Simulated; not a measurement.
# Mn2Si2Mg2, LDA: a self-consistent calculation at fixed positions

Program: an electronic-structure code (development build), plane waves with its own PAW datasets. The cell is disordered. It was generated, and needn't be a real material.

## Input

Lengths are in Å, energies in eV and positions fractional. Keys for the starting density, mixing and convergence are left out.

```yaml
crystal:
  lattice:
    - [4.319857, -0.88973, 0.973559]
    - [0.444447, 4.840626, -0.958063]
    - [-0.263492, 0.03446, 4.838965]
  atoms:
    - { symbol: Mn, position: [0.505554, 0.274088, 0.165619] }
    - { symbol: Mn, position: [0.122454, 0.068314, 0.798633] }
    - { symbol: Si, position: [0.436863, 0.622983, 0.637405] }
    - { symbol: Si, position: [0.803463, 0.653738, 0.939262] }
    - { symbol: Mg, position: [0.95559, 0.362786, 0.462753] }
    - { symbol: Mg, position: [0.276245, 0.750662, 0.175573] }
kpoints:
  mp_grid: { grid: [4, 4, 4], shift: [0.0, 0.0, 0.0] }
magnetization:
  spin_polarized: false
scf:
  occupations: { method: methfessel_paxton, width: 0.031 }
  lower_state_search: "off"
hamiltonian:
  pseudopotentials: { kind: paw }
  xc: lda
basis:
  ecutwfc: 420
```

## Result

- Free energy: -12697.9546 eV per cell, -2116.3258 eV per atom (its zero depends on the PAW datasets)
- Energy extrapolated to zero smearing: -12697.9542 eV per cell
- Valence electrons: 58
- k-points at the start of the run: 36
- Spin: not polarised

Electrons near each atom are the smooth valence density's integral over a sphere (radii in Å: Mn 1.40, Si 1.40, Mg 1.40). The spheres may overlap, only waves up to 11 Å⁻¹ are summed, and the values aren't ionic charges.

| Atom | Electrons |
|---|---|
| Mn 1 | 14.42 |
| Mn 2 | 14.24 |
| Si 3 | 3.35 |
| Si 4 | 3.49 |
| Mg 5 | 9.25 |
| Mg 6 | 9.32 |

Long-wave Fourier components of the smooth valence density, as its integral over the cell times exp(-iG·r), in electrons:

| h k l | d, Å | Re | Im |
|---|---|---|---|
| 0 1 0 | 4.827 | 1.11 | -12.3 |
| 0 0 1 | 4.712 | 6.61 | -5.61 |
| 1 0 0 | 4.424 | 1.67 | -12.9 |
| 0 1 -1 | 3.704 | 8.38 | -8.99 |
| 1 -1 0 | 3.478 | -0.23 | -9.49 |
| 1 0 1 | 3.472 | -7.93 | 10.2 |
| 1 -1 1 | 3.171 | 2.49 | 5.41 |
| 0 1 1 | 3.116 | 5.90 | 13.2 |
| 1 1 0 | 3.081 | 9.89 | -7.94 |
| 1 0 -1 | 3.024 | -10.5 | -20.9 |
| 1 1 -1 | 2.595 | -7.46 | 10.6 |
| 1 1 1 | 2.563 | 20.7 | 4.00 |
| 1 -1 -1 | 2.532 | 9.12 | -23.9 |
| 0 2 0 | 2.414 | -10.0 | 1.60 |

This state isn't known to be the ground state.
